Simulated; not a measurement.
# I5Rb2Te, revPBE: a self-consistent calculation at fixed positions

Program: an electronic-structure code (development build), plane waves with its own PAW datasets. The cell is a crystal's, with a point defect. It was generated, and needn't be a real material.

## Input

Lengths are in Å, energies in eV and positions fractional. Keys for the starting density, mixing and convergence are left out.

```yaml
crystal:
  lattice:
    - [-0.053466, 5.822531, 5.78498]
    - [5.91418, -0.082855, 5.814369]
    - [5.897055, 5.834796, -0.065731]
  atoms:
    - { symbol: I, position: [0.753942, 0.257658, 0.262209] }
    - { symbol: I, position: [0.237282, 0.754167, 0.261099] }
    - { symbol: I, position: [0.218068, 0.782298, 0.745806] }
    - { symbol: I, position: [0.742366, 0.250847, 0.75885] }
    - { symbol: I, position: [0.271872, 0.222279, 0.748198] }
    - { symbol: Rb, position: [0.235258, 0.257196, 0.225669] }
    - { symbol: Rb, position: [0.759821, 0.740636, 0.753763] }
    - { symbol: Te, position: [0.987192, 0.008601, 0.99257] }
kpoints:
  mp_grid: { grid: [3, 3, 3], shift: [0.5, 0.0, 0.5] }
magnetization:
  spin_polarized: false
scf:
  occupations: { method: fermi_dirac, width: 0.0213 }
  lower_state_search: "off"
hamiltonian:
  pseudopotentials: { kind: paw }
  xc: revpbe
total_charge: -1
basis:
  ecutwfc: 420
```

## Result

- Free energy: -51128.7091 eV per cell, -6391.0886 eV per atom (its zero depends on the PAW datasets)
- Energy extrapolated to zero smearing: -51128.7091 eV per cell
- Valence electrons: 120
- k-points at the start of the run: 14
- Spin: not polarised

Electrons near each atom are the smooth valence density's integral over a sphere (radii in Å: I 1.40, Rb 1.40, Te 1.40). The spheres may overlap, only waves up to 11 Å⁻¹ are summed, and the values aren't ionic charges.

| Atom | Electrons |
|---|---|
| I 1 | 15.11 |
| I 2 | 15.12 |
| I 3 | 15.14 |
| I 4 | 15.13 |
| I 5 | 15.18 |
| Rb 6 | 7.44 |
| Rb 7 | 7.44 |
| Te 8 | 14.04 |

Long-wave Fourier components of the smooth valence density, as its integral over the cell times exp(-iG·r), in electrons:

| h k l | d, Å | Re | Im |
|---|---|---|---|
| 0 1 0 | 6.837 | 18.6 | -16.2 |
| 0 0 1 | 6.811 | 13.4 | 16.0 |
| 1 0 0 | 6.790 | 17.0 | -13.7 |
| 1 1 1 | 6.709 | 10.4 | -14.3 |
| 0 1 1 | 5.932 | 14.6 | 3.73 |
| 1 0 1 | 5.869 | 14.0 | 0.54 |
| 1 1 0 | 5.832 | 43.4 | -0.05 |
| 1 -1 0 | 4.197 | -14.8 | -9.61 |
| 1 0 -1 | 4.172 | 10.3 | 2.23 |
| 0 1 -1 | 4.171 | 9.87 | -7.51 |
| 1 1 2 | 4.147 | -15.1 | 8.04 |
| 1 2 1 | 4.146 | 10.8 | 2.59 |
| 2 1 1 | 4.104 | 9.23 | 3.55 |
| 1 -1 -1 | 3.581 | 4.19 | -10.6 |

This state isn't known to be the ground state.
